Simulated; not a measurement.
# Na6Ge2S8, PBE: a self-consistent calculation at fixed positions

Program: an electronic-structure code (development build), plane waves with its own PAW datasets. The cell is a known structure type with other elements put in, then strained and with its atoms displaced. It was generated, and needn't be a real material.

## Input

Lengths are in Å, energies in eV and positions fractional. Keys for the starting density, mixing and convergence are left out.

```yaml
crystal:
  lattice:
    - [7.180389, -0.094686, 0.17629]
    - [-0.094686, 7.166489, 0.067737]
    - [0.179445, 0.068949, 7.097808]
  atoms:
    - { symbol: Na, position: [0.004366, 0.496315, 0.432657] }
    - { symbol: Na, position: [0.495661, 0.001189, 0.572882] }
    - { symbol: Na, position: [0.4979, 0.001458, 0.074333] }
    - { symbol: Na, position: [0.003605, 0.500107, 0.92451] }
    - { symbol: Na, position: [0.002852, 0.003531, 0.002563] }
    - { symbol: Na, position: [0.498756, 0.496413, 0.496989] }
    - { symbol: Ge, position: [0.999616, 0.000647, 0.503906] }
    - { symbol: Ge, position: [0.497879, 0.499203, 0.00059] }
    - { symbol: S, position: [0.313614, 0.344319, 0.169221] }
    - { symbol: S, position: [0.348059, 0.685433, 0.827654] }
    - { symbol: S, position: [0.684613, 0.653665, 0.162008] }
    - { symbol: S, position: [0.647384, 0.312761, 0.836472] }
    - { symbol: S, position: [0.814915, 0.149702, 0.326339] }
    - { symbol: S, position: [0.849761, 0.819351, 0.670938] }
    - { symbol: S, position: [0.185776, 0.844305, 0.340728] }
    - { symbol: S, position: [0.149725, 0.182852, 0.669157] }
kpoints:
  mp_grid: { grid: [3, 3, 3], shift: [0.0, 0.5, 0.5] }
magnetization:
  spin_polarized: false
scf:
  occupations: { method: fermi_dirac }
  lower_state_search: "off"
hamiltonian:
  pseudopotentials: { kind: paw }
  xc: pbe
basis:
  ecutwfc: 420
```

## Result

- Free energy: -24735.3402 eV per cell, -1545.9588 eV per atom (its zero depends on the PAW datasets)
- Energy extrapolated to zero smearing: -24735.1548 eV per cell
- Valence electrons: 130
- k-points at the start of the run: 14
- Spin: not polarised

Electrons near each atom are the smooth valence density's integral over a sphere (radii in Å: Na 1.40, Ge 1.40, S 1.32). The spheres may overlap, only waves up to 11 Å⁻¹ are summed, and the values aren't ionic charges.

| Atom | Electrons |
|---|---|
| Na 1 | 8.22 |
| Na 2 | 8.22 |
| Na 3 | 8.22 |
| Na 4 | 8.22 |
| Na 5 | 8.21 |
| Na 6 | 8.19 |
| Ge 7 | 14.11 |
| Ge 8 | 14.06 |
| S 9 | 5.48 |
| S 10 | 5.38 |
| S 11 | 5.39 |
| S 12 | 5.43 |
| S 13 | 5.35 |
| S 14 | 5.51 |
| S 15 | 5.42 |
| S 16 | 5.44 |

Long-wave Fourier components of the smooth valence density, as its integral over the cell times exp(-iG·r), in electrons:

| h k l | d, Å | Re | Im |
|---|---|---|---|
| 1 0 0 | 7.172 | -0.02 | -1.22 |
| 0 1 0 | 7.163 | 0.40 | -0.79 |
| 0 0 1 | 7.090 | -0.03 | 0.49 |
| 1 0 1 | 5.174 | -17.2 | 1.35 |
| 1 -1 0 | 5.138 | 16.8 | 0.37 |
| 0 1 1 | 5.091 | -17.3 | -0.15 |
| 1 1 0 | 5.001 | 16.6 | 0.44 |
| 0 1 -1 | 4.989 | -16.4 | -0.29 |
| 1 0 -1 | 4.920 | -17.3 | -0.25 |
| 1 -1 1 | 4.204 | 0.71 | -0.14 |
| 1 1 1 | 4.184 | -0.14 | -0.12 |
| 1 -1 -1 | 4.119 | 0.22 | 0.16 |
| 1 1 -1 | 3.995 | -0.19 | -0.04 |
| 2 0 0 | 3.586 | 49.7 | -0.05 |

This state isn't known to be the ground state.
